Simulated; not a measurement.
# Sn2Ge6, a composed functional: a self-consistent calculation at fixed positions

Program: an electronic-structure code (development build), plane waves with its own PAW datasets. The cell is a known structure type with other elements put in, then strained and with its atoms displaced. It was generated, and needn't be a real material.

## Input

Lengths are in Å, energies in eV and positions fractional. Keys for the starting density, mixing and convergence are left out.

```yaml
crystal:
  lattice:
    - [6.249764, -0.02681, 0.000267]
    - [-3.1481, 5.405284, -0.035285]
    - [-3.132389, 1.77539, 5.355072]
  atoms:
    - { symbol: Sn, position: [0.993885, 0.98512, 0.032547] }
    - { symbol: Sn, position: [0.51227, 0.501127, 0.517238] }
    - { symbol: Ge, position: [0.152234, 0.26253, 0.223046] }
    - { symbol: Ge, position: [0.722543, 0.656542, 0.230165] }
    - { symbol: Ge, position: [0.345529, 0.893343, 0.239023] }
    - { symbol: Ge, position: [0.835117, 0.759777, 0.711533] }
    - { symbol: Ge, position: [0.247454, 0.349582, 0.76429] }
    - { symbol: Ge, position: [0.64272, 0.153091, 0.731148] }
kpoints:
  mp_grid: { grid: [2, 2, 2], shift: [0, 0, 0] }
magnetization:
  spin_polarized: false
scf:
  occupations: { method: fermi_dirac, width: 0.0302 }
hamiltonian:
  pseudopotentials: { kind: paw }
  xc: { preset: r2scan0, exx: 0.381 }
basis:
  ecutwfc: 500
```

## Result

The hybrid ran on the mesh above. Its free energy and density were then corrected to a 4×4×4 mesh, by adding the change that an r2SCAN run showed between the two meshes.

- Free energy: -37865.4607 eV per cell, -4733.1826 eV per atom (its zero depends on the PAW datasets)
- Valence electrons: 112
- k-points at the start of the run: 8
- Spin: not polarised

Electrons near each atom are the smooth valence density's integral over a sphere (radii in Å: Sn 1.40, Ge 1.40). The spheres may overlap, only waves up to 11 Å⁻¹ are summed, and the values aren't ionic charges.

| Atom | Electrons |
|---|---|
| Sn 1 | 13.47 |
| Sn 2 | 13.30 |
| Ge 3 | 13.20 |
| Ge 4 | 13.19 |
| Ge 5 | 13.08 |
| Ge 6 | 13.19 |
| Ge 7 | 12.90 |
| Ge 8 | 13.02 |

Long-wave Fourier components of the smooth valence density, as its integral over the cell times exp(-iG·r), in electrons:

| h k l | d, Å | Re | Im |
|---|---|---|---|
| 0 0 1 | 5.367 | 0.98 | -1.33 |
| 1 -1 -1 | 5.133 | 3.59 | 4.26 |
| 0 1 0 | 5.133 | 2.35 | -0.98 |
| 1 0 0 | 5.099 | -3.06 | 1.13 |
| 1 -1 0 | 4.514 | 37.6 | -1.18 |
| 1 0 -1 | 4.491 | 35.3 | -3.14 |
| 0 1 1 | 4.453 | 31.9 | -6.39 |
| 0 1 -1 | 3.246 | 4.21 | 2.17 |
| 1 -1 -2 | 3.223 | 6.64 | 7.74 |
| 1 0 1 | 3.214 | 4.25 | -7.12 |
| 1 -2 -1 | 3.127 | -4.63 | -0.81 |
| 2 -1 -1 | 3.125 | -9.57 | -4.50 |
| 1 1 0 | 3.104 | -11.5 | -0.69 |
| 1 -1 1 | 2.777 | -0.20 | 1.00 |

This state isn't known to be the ground state.
